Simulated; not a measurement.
# Sb4V2, a composed functional: a self-consistent calculation at fixed positions

Program: an electronic-structure code (development build), plane waves with its own PAW datasets. The cell is a known structure type with other elements put in, then strained and with its atoms displaced. It was generated, and needn't be a real material.

## Input

Lengths are in Å, energies in eV and positions fractional. Keys for the starting density, mixing and convergence are left out.

```yaml
crystal:
  lattice:
    - [-0.032258, 3.646471, 0.111182]
    - [5.117079, -1.868707, -0.200707]
    - [-0.752483, 1.61086, -7.171109]
  atoms:
    - { symbol: Sb, position: [0.102949, 0.235701, 0.960447] }
    - { symbol: Sb, position: [0.854581, 0.725108, 0.020016] }
    - { symbol: V, position: [0.888991, 0.438233, 0.687457] }
    - { symbol: V, position: [0.146888, 0.64153, 0.313737] }
    - { symbol: Sb, position: [0.570785, 0.802635, 0.655228] }
    - { symbol: Sb, position: [0.426583, 0.169041, 0.391163] }
kpoints:
  mp_grid: { grid: [5, 4, 3], shift: [0.5, 0.0, 0.0] }
magnetization:
  spin_polarized: false
scf:
  occupations: { method: fermi_dirac }
  lower_state_search: "off"
hamiltonian:
  pseudopotentials: { kind: paw }
  xc: { exchange: r2scan, correlation: pbesol }
basis:
  ecutwfc: 500
```

## Result

- Free energy: -31873.5562 eV per cell, -5312.2594 eV per atom (its zero depends on the PAW datasets)
- Energy extrapolated to zero smearing: -31873.4913 eV per cell
- Valence electrons: 86
- k-points at the start of the run: 31
- Spin: not polarised

Electrons near each atom are the smooth valence density's integral over a sphere (radii in Å: Sb 1.40, V 1.40). The spheres may overlap, only waves up to 11 Å⁻¹ are summed, and the values aren't ionic charges.

| Atom | Electrons |
|---|---|
| Sb 1 | 13.16 |
| Sb 2 | 13.25 |
| V 3 | 12.10 |
| V 4 | 11.85 |
| Sb 5 | 13.20 |
| Sb 6 | 13.08 |

Long-wave Fourier components of the smooth valence density, as its integral over the cell times exp(-iG·r), in electrons:

| h k l | d, Å | Re | Im |
|---|---|---|---|
| 0 0 1 | 7.235 | -0.81 | 4.28 |
| 0 1 0 | 5.088 | -7.96 | 5.13 |
| 0 1 -1 | 4.315 | -0.94 | 3.04 |
| 0 1 1 | 4.024 | -0.83 | -2.57 |
| 0 0 2 | 3.617 | 3.89 | 2.87 |
| 1 -1 0 | 3.384 | -3.75 | -2.41 |
| 1 0 0 | 3.375 | 8.57 | 0.29 |
| 1 -1 1 | 3.335 | 5.44 | 5.28 |
| 1 0 1 | 3.255 | 4.44 | 4.25 |
| 0 1 -2 | 3.057 | -6.95 | -10.3 |
| 1 0 -1 | 2.893 | 32.0 | 2.40 |
| 1 -1 -1 | 2.851 | 29.3 | 0.64 |
| 0 1 2 | 2.850 | 22.3 | -2.18 |
| 1 -1 2 | 2.766 | 30.1 | -4.00 |

This state isn't known to be the ground state.
